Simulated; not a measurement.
# GdGa3, r2SCAN: a self-consistent calculation at fixed positions

Program: an electronic-structure code (development build), plane waves with its own PAW datasets. The cell is a known structure type with other elements put in, then strained and with its atoms displaced. It was generated, and needn't be a real material.

## Input

Lengths are in Å, energies in eV and positions fractional. Keys for the starting density, mixing and convergence are left out.

```yaml
crystal:
  lattice:
    - [4.454694, 0.001862, 0.001669]
    - [0.001862, 4.453293, -0.00265]
    - [0.001669, -0.00265, 4.464333]
  atoms:
    - { symbol: Gd, position: [0.984873, 0.04886, 0.046702] }
    - { symbol: Ga, position: [0.993294, 0.541231, 0.469803] }
    - { symbol: Ga, position: [0.549376, 0.005064, 0.558706] }
    - { symbol: Ga, position: [0.454908, 0.584591, 0.040244] }
kpoints:
  mp_grid: { grid: [4, 4, 4], shift: [0.0, 0.0, 0.5] }
magnetization:
  spin_polarized: false
scf:
  occupations: { method: fermi_dirac }
  lower_state_search: standard
hamiltonian:
  pseudopotentials: { kind: paw }
  xc: r2scan
basis:
  ecutwfc: 500
```

## Result

- Free energy: -20710.6122 eV per cell, -5177.6530 eV per atom (its zero depends on the PAW datasets)
- Energy extrapolated to zero smearing: -20710.5560 eV per cell
- Valence electrons: 57
- k-points at the start of the run: 32
- Spin: not polarised

Electrons near each atom are the smooth valence density's integral over a sphere (radii in Å: Gd 1.40, Ga 1.40). The spheres may overlap, only waves up to 11 Å⁻¹ are summed, and the values aren't ionic charges.

| Atom | Electrons |
|---|---|
| Gd 1 | 15.87 |
| Ga 2 | 11.84 |
| Ga 3 | 11.81 |
| Ga 4 | 11.82 |

Long-wave Fourier components of the smooth valence density, as its integral over the cell times exp(-iG·r), in electrons:

| h k l | d, Å | Re | Im |
|---|---|---|---|
| 0 0 1 | 4.464 | 2.86 | -4.82 |
| 1 0 0 | 4.455 | 3.74 | 2.04 |
| 0 1 0 | 4.453 | 4.06 | 3.76 |
| 0 1 -1 | 3.155 | 1.54 | -4.68 |
| 1 0 1 | 3.155 | -0.47 | -10.5 |
| 1 0 -1 | 3.152 | 2.15 | 1.31 |
| 0 1 1 | 3.151 | 3.11 | 3.45 |
| 1 1 0 | 3.151 | 1.82 | 0.59 |
| 1 -1 0 | 3.148 | -1.43 | 10.9 |
| 1 1 -1 | 2.575 | 33.2 | -2.29 |
| 1 -1 1 | 2.574 | 29.9 | 4.31 |
| 1 1 1 | 2.574 | 29.7 | -14.0 |
| 1 -1 -1 | 2.571 | 27.4 | 14.7 |
| 0 0 2 | 2.232 | 25.5 | -10.2 |

This state isn't known to be the ground state.
